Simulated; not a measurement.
# Rh2O4, LDA +U with spin-orbit coupling: a self-consistent calculation at fixed positions

Program: an electronic-structure code (development build), plane waves with its own PAW datasets. The cell is a known structure type with other elements put in, at an estimated volume. It was generated, and needn't be a real material.

## Input

Lengths are in Å, energies in eV and positions fractional. Keys for the starting density, mixing and convergence are left out.

```yaml
crystal:
  lattice:
    - [4.4953135, 0.0, 0.0]
    - [0.0, 4.4953135, 0.0]
    - [0.0, 0.0, 2.95500186]
  atoms:
    - { symbol: Rh, position: [0.0, 0.0, 0.0] }
    - { symbol: Rh, position: [0.5, 0.5, 0.5] }
    - { symbol: O, position: [0.304, 0.304, 0.0] }
    - { symbol: O, position: [0.696, 0.696, 0.0] }
    - { symbol: O, position: [0.804, 0.196, 0.5] }
    - { symbol: O, position: [0.196, 0.804, 0.5] }
kpoints:
  mp_grid: { grid: [4, 4, 6], shift: [0.5, 0.5, 0.0] }
magnetization:
  noncollinear: true
  spin_orbit: true
scf:
  occupations: { method: fermi_dirac }
hamiltonian:
  pseudopotentials: { kind: paw_fr }
  xc: lda
  hubbard:
    projectors: all-electron-ortho-atomic
    sites: [{ species: Rh, l: d, u_eff: 1.5 }]
basis:
  ecutwfc: 420
```

## Result

- Free energy: -14774.8819 eV per cell, -2462.4803 eV per atom (its zero depends on the PAW datasets)
- Energy extrapolated to zero smearing: -14774.8203 eV per cell
- Valence electrons: 58
- k-points at the start of the run: 12
- Spin: spinor wavefunctions, with every site's spin moment under 0.01 μB

Electrons near each atom are the smooth valence density's integral over a sphere (radii in Å: Rh 1.40, O 0.95). The spheres may overlap, only waves up to 11 Å⁻¹ are summed, and the values aren't ionic charges.

| Atom | Electrons |
|---|---|
| Rh 1 | 17.31 |
| Rh 2 | 17.31 |
| O 3 | 5.73 |
| O 4 | 5.73 |
| O 5 | 5.73 |
| O 6 | 5.73 |

Eigenvalues of the Hubbard occupation matrices (spin and orbital together):

- Rh 1 4d: 0.46 0.46 0.48 0.48 0.84 0.84 0.90 0.90 0.97 0.97
- Rh 2 4d: 0.46 0.46 0.48 0.48 0.84 0.84 0.90 0.90 0.97 0.97

Long-wave Fourier components of the smooth valence density, as its integral over the cell times exp(-iG·r), in electrons:

| h k l | d, Å | Re | Im |
|---|---|---|---|
| 1 1 0 | 3.179 | 23.9 | 0.00 |
| 1 -1 0 | 3.179 | 23.9 | 0.00 |
| 0 1 1 | 2.469 | 12.4 | 0.00 |
| 0 1 -1 | 2.469 | 12.4 | 0.00 |
| 1 0 1 | 2.469 | 12.4 | 0.00 |
| 1 0 -1 | 2.469 | 12.4 | 0.00 |
| 0 2 0 | 2.248 | 5.06 | 0.00 |
| 2 0 0 | 2.248 | 5.06 | 0.00 |
| 1 1 1 | 2.164 | -11.7 | 0.00 |
| 1 1 -1 | 2.164 | -11.7 | 0.00 |
| 1 -1 1 | 2.164 | 11.7 | 0.00 |
| 1 -1 -1 | 2.164 | 11.7 | 0.00 |
| 1 2 0 | 2.010 | 7.14 | 0.00 |
| 1 -2 0 | 2.010 | -7.14 | 0.00 |

This state isn't known to be the ground state.
